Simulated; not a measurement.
# Cd4Tl4P4, r2SCAN: a self-consistent calculation at fixed positions

Program: an electronic-structure code (development build), plane waves with its own PAW datasets. The cell is disordered. It was generated, and needn't be a real material.

## Input

Lengths are in Å, energies in eV and positions fractional. Keys for the starting density, mixing and convergence are left out.

```yaml
crystal:
  lattice:
    - [6.15102, -0.12148, 1.349113]
    - [0.128712, 7.959211, 2.035589]
    - [1.312367, 0.246231, 7.00692]
  atoms:
    - { symbol: Cd, position: [0.461799, 0.510807, 0.119077] }
    - { symbol: Cd, position: [0.628902, 0.905194, 0.526091] }
    - { symbol: Cd, position: [0.741315, 0.173166, 0.077906] }
    - { symbol: Cd, position: [0.924716, 0.389401, 0.594491] }
    - { symbol: Tl, position: [0.201013, 0.150004, 0.316782] }
    - { symbol: Tl, position: [0.109551, 0.966151, 0.795921] }
    - { symbol: Tl, position: [0.911192, 0.624363, 0.165404] }
    - { symbol: Tl, position: [0.200477, 0.388761, 0.885634] }
    - { symbol: P, position: [0.870499, 0.681573, 0.763305] }
    - { symbol: P, position: [0.10477, 0.803786, 0.357656] }
    - { symbol: P, position: [0.449121, 0.607022, 0.480581] }
    - { symbol: P, position: [0.548762, 0.852618, 0.115694] }
kpoints:
  mp_grid: { grid: [3, 3, 3], shift: [0.0, 0.0, 0.5] }
magnetization:
  spin_polarized: false
scf:
  occupations: { method: fermi_dirac }
  lower_state_search: "off"
hamiltonian:
  pseudopotentials: { kind: paw }
  xc: r2scan
basis:
  ecutwfc: 500
```

## Result

- Free energy: -81939.0985 eV per cell, -6828.2582 eV per atom (its zero depends on the PAW datasets)
- Energy extrapolated to zero smearing: -81939.0111 eV per cell
- Valence electrons: 152
- k-points at the start of the run: 14
- Spin: not polarised

Electrons near each atom are the smooth valence density's integral over a sphere (radii in Å: Cd 1.40, Tl 1.40, P 1.39). The spheres may overlap, only waves up to 11 Å⁻¹ are summed, and the values aren't ionic charges.

| Atom | Electrons |
|---|---|
| Cd 1 | 18.64 |
| Cd 2 | 18.59 |
| Cd 3 | 18.65 |
| Cd 4 | 18.60 |
| Tl 5 | 11.27 |
| Tl 6 | 11.23 |
| Tl 7 | 11.31 |
| Tl 8 | 11.28 |
| P 9 | 4.21 |
| P 10 | 4.19 |
| P 11 | 4.18 |
| P 12 | 4.16 |

Long-wave Fourier components of the smooth valence density, as its integral over the cell times exp(-iG·r), in electrons:

| h k l | d, Å | Re | Im |
|---|---|---|---|
| 0 1 0 | 7.871 | -8.98 | -8.89 |
| 0 0 1 | 6.301 | 5.77 | -11.7 |
| 1 0 0 | 5.788 | 7.61 | 13.3 |
| 0 1 1 | 5.782 | -14.0 | -7.95 |
| 1 0 1 | 5.459 | -3.43 | 15.4 |
| 1 1 1 | 4.925 | 41.8 | 13.0 |
| 1 -1 0 | 4.820 | -0.54 | 20.8 |
| 1 1 0 | 4.521 | -6.73 | -5.51 |
| 0 1 -1 | 4.354 | -13.9 | -15.9 |
| 1 -1 1 | 4.146 | 7.33 | -15.8 |
| 0 2 0 | 3.935 | 17.9 | 9.64 |
| 0 2 1 | 3.865 | -37.5 | -22.5 |
| 1 0 -1 | 3.615 | -9.70 | -22.9 |
| 1 -1 -1 | 3.574 | 15.3 | 1.93 |

This state isn't known to be the ground state.
